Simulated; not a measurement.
# ClIr, a composed functional: a self-consistent calculation at fixed positions

Program: an electronic-structure code (development build), plane waves with its own PAW datasets. The cell is a crystal's, with a point defect. It was generated, and needn't be a real material.

## Input

Lengths are in Å, energies in eV and positions fractional. Keys for the starting density, mixing and convergence are left out.

```yaml
crystal:
  lattice:
    - [0.014209, 2.606452, 2.532735]
    - [2.60066, 0.068268, 2.478677]
    - [2.621164, 2.572897, 0.047764]
  atoms:
    - { symbol: Cl, position: [0.019997, 0.985862, 0.957917] }
    - { symbol: Ir, position: [0.503766, 0.562144, 0.477715], spin: 1.0 }
kpoints:
  mp_grid: { grid: [6, 6, 6], shift: [0, 0, 0] }
magnetization:
  spin_polarized: true
scf:
  occupations: { method: fermi_dirac }
hamiltonian:
  pseudopotentials: { kind: paw }
  xc: { exchange: pbe, correlation: pbe, exx: { coeff: 0.331 } }
basis:
  ecutwfc: 420
```

## Result

- Free energy: -13011.8716 eV per cell, -6505.9358 eV per atom (its zero depends on the PAW datasets)
- Energy extrapolated to zero smearing: -13011.8712 eV per cell
- Valence electrons: 24
- k-points at the start of the run: 112
- Spin: collinear
- Total spin moment of the cell: about 2.0 μB

Electrons near each atom are the smooth valence density's integral over a sphere (radii in Å: Cl 1.28, Ir 1.40). The spheres may overlap, only waves up to 11 Å⁻¹ are summed, and the values aren't ionic charges. The spin moments are the program's own, from other spheres that don't overlap.

| Atom | Electrons | Spin moment, μB |
|---|---|---|
| Cl 1 | 6.52 | 0.21 |
| Ir 2 | 15.89 | 1.33 |

Long-wave Fourier components of the smooth valence density, as its integral over the cell times exp(-iG·r), in electrons:

| h k l | d, Å | Re | Im |
|---|---|---|---|
| 1 1 1 | 2.990 | -6.26 | 3.53 |
| 1 0 0 | 2.969 | -6.57 | -0.20 |
| 0 0 1 | 2.914 | -6.47 | -0.49 |
| 0 1 0 | 2.883 | -5.65 | 4.00 |
| 0 1 1 | 2.604 | 10.9 | -1.22 |
| 1 0 1 | 2.554 | 10.9 | 1.33 |
| 1 1 0 | 2.480 | 9.85 | -3.37 |
| 1 1 2 | 1.836 | 5.75 | -0.20 |
| 2 1 1 | 1.816 | 5.54 | -1.32 |
| 1 -1 0 | 1.811 | 5.37 | 1.52 |
| 1 0 -1 | 1.798 | 5.51 | -1.12 |
| 1 2 1 | 1.793 | 4.50 | -2.61 |
| 0 1 -1 | 1.744 | 4.54 | -2.36 |
| 1 2 2 | 1.571 | -2.57 | 1.83 |

This state isn't known to be the ground state.
